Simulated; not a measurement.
# BaCo2As2, LDA with spin-orbit coupling: a self-consistent calculation at fixed positions

Program: an electronic-structure code (development build), plane waves with its own PAW datasets. The cell is a known structure type with other elements put in, at an estimated volume. It was generated, and needn't be a real material.

## Input

Lengths are in Å, energies in eV and positions fractional. Keys for the starting density, mixing and convergence are left out.

```yaml
crystal:
  lattice:
    - [0.0, 4.074463, 0.0]
    - [4.074463, 0.0, 0.0]
    - [2.037232, 2.037232, -5.969104]
  atoms:
    - { symbol: Ba, position: [0.0, 0.0, 0.0] }
    - { symbol: Co, position: [0.75, 0.25, 0.5], spin: 3, spin_axis: [0.0, 1.0, 0.0] }
    - { symbol: Co, position: [0.25, 0.75, 0.5], spin: 3, spin_axis: [0.0, 1.0, 0.0] }
    - { symbol: As, position: [0.36109, 0.36109, 0.27782] }
    - { symbol: As, position: [0.63891, 0.63891, 0.72218] }
kpoints:
  mp_grid: { grid: [5, 5, 3], shift: [0.0, 0.0, 0.0] }
magnetization:
  noncollinear: true
  spin_orbit: true
scf:
  occupations: { method: fermi_dirac }
hamiltonian:
  pseudopotentials: { kind: paw_fr }
  xc: lda
basis:
  ecutwfc: 420
```

## Result

- Free energy: -25460.6156 eV per cell, -5092.1231 eV per atom (its zero depends on the PAW datasets)
- Energy extrapolated to zero smearing: -25460.5300 eV per cell
- Valence electrons: 74
- k-points at the start of the run: 38
- Spin: spinor wavefunctions
- Total spin moment of the cell: about (-0.1, 0.8, 0.0) μB

Electrons near each atom are the smooth valence density's integral over a sphere (radii in Å: Ba 1.40, Co 1.39, As 1.40). The spheres may overlap, only waves up to 11 Å⁻¹ are summed, and the values aren't ionic charges. The spin moments are the program's own, under a smooth weight round each atom that overlaps its neighbours', so an atom can show some of a neighbour's spin and they needn't add up to the total.

| Atom | Electrons | Spin moment (x, y, z), μB |
|---|---|---|
| Ba 1 | 7.46 | 0.00, 0.01, 0.00 |
| Co 2 | 16.68 | -0.03, 0.38, 0.02 |
| Co 3 | 16.68 | -0.03, 0.38, 0.02 |
| As 4 | 14.21 | 0.00, 0.01, 0.00 |
| As 5 | 14.21 | 0.00, 0.01, 0.00 |

Long-wave Fourier components of the smooth valence density, as its integral over the cell times exp(-iG·r), in electrons:

| h k l | d, Å | Re | Im |
|---|---|---|---|
| 0 0 1 | 5.969 | -28.6 | 0.00 |
| 0 1 0 | 3.856 | -9.89 | 0.00 |
| 0 1 1 | 3.856 | -9.89 | 0.00 |
| 1 0 0 | 3.856 | -9.89 | 0.00 |
| 1 0 1 | 3.856 | -9.89 | 0.00 |
| 0 0 2 | 2.985 | 9.50 | 0.00 |
| 1 1 1 | 2.881 | -1.92 | 0.00 |
| 1 -1 0 | 2.881 | -1.92 | 0.00 |
| 0 1 2 | 2.847 | 19.8 | 0.00 |
| 0 1 -1 | 2.847 | 19.8 | 0.00 |
| 1 0 2 | 2.847 | 19.8 | 0.00 |
| 1 0 -1 | 2.847 | 19.8 | 0.00 |
| 1 1 0 | 2.595 | 22.6 | 0.00 |
| 1 1 2 | 2.595 | 22.6 | 0.00 |

This state isn't known to be the ground state.
